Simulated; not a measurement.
# HfHg2F6, r2SCAN: a self-consistent calculation at fixed positions

Program: an electronic-structure code (development build), plane waves with its own PAW datasets. The cell is a known structure type with other elements put in, then strained and with its atoms displaced. It was generated, and needn't be a real material.

## Input

Lengths are in Å, energies in eV and positions fractional. Keys for the starting density, mixing and convergence are left out.

```yaml
crystal:
  lattice:
    - [2.846701, 4.903732, 0.073701]
    - [-3.022059, 5.004975, -0.028071]
    - [0.079634, 0.020614, 4.691883]
  atoms:
    - { symbol: Hf, position: [0.006153, 0.998233, 0.992519] }
    - { symbol: Hg, position: [0.332767, 0.325388, 0.692648] }
    - { symbol: Hg, position: [0.66044, 0.666074, 0.292972] }
    - { symbol: F, position: [0.155667, 0.685722, 0.200231] }
    - { symbol: F, position: [0.165712, 0.164658, 0.199217] }
    - { symbol: F, position: [0.694137, 0.154858, 0.202058] }
    - { symbol: F, position: [0.833117, 0.324119, 0.8108] }
    - { symbol: F, position: [0.306418, 0.855718, 0.790556] }
    - { symbol: F, position: [0.830534, 0.854449, 0.795012] }
kpoints:
  mp_grid: { grid: [4, 4, 4], shift: [0.5, 0.0, 0.0] }
magnetization:
  spin_polarized: false
scf:
  occupations: { method: fermi_dirac }
  lower_state_search: "off"
hamiltonian:
  pseudopotentials: { kind: paw }
  xc: r2scan
basis:
  ecutwfc: 500
```

## Result

- Free energy: -48250.1891 eV per cell, -5361.1321 eV per atom (its zero depends on the PAW datasets)
- Energy extrapolated to zero smearing: -48250.1236 eV per cell
- Valence electrons: 108
- k-points at the start of the run: 32
- Spin: not polarised

Electrons near each atom are the smooth valence density's integral over a sphere (radii in Å: Hf 1.40, Hg 1.40, F 0.96). The spheres may overlap, only waves up to 11 Å⁻¹ are summed, and the values aren't ionic charges.

| Atom | Electrons |
|---|---|
| Hf 1 | 26.28 |
| Hg 2 | 18.24 |
| Hg 3 | 18.24 |
| F 4 | 6.80 |
| F 5 | 6.81 |
| F 6 | 6.87 |
| F 7 | 6.80 |
| F 8 | 6.94 |
| F 9 | 6.84 |

Long-wave Fourier components of the smooth valence density, as its integral over the cell times exp(-iG·r), in electrons:

| h k l | d, Å | Re | Im |
|---|---|---|---|
| 0 1 0 | 5.125 | 15.4 | -0.74 |
| 1 0 0 | 4.970 | 13.5 | -0.85 |
| 1 1 0 | 4.952 | 13.7 | -1.32 |
| 0 0 1 | 4.690 | 23.0 | 0.52 |
| 0 1 -1 | 3.504 | 10.5 | -1.87 |
| 1 0 1 | 3.471 | 40.0 | 1.92 |
| 1 1 1 | 3.422 | 11.6 | -1.47 |
| 0 1 1 | 3.417 | 39.4 | 2.83 |
| 1 1 -1 | 3.388 | 39.2 | -1.69 |
| 1 0 -1 | 3.354 | 11.9 | -0.17 |
| 1 -1 0 | 2.932 | 31.2 | -1.24 |
| 1 2 0 | 2.921 | 30.9 | 2.26 |
| 2 1 0 | 2.834 | 30.1 | 1.75 |
| 0 2 0 | 2.563 | -9.28 | 0.77 |

This state isn't known to be the ground state.
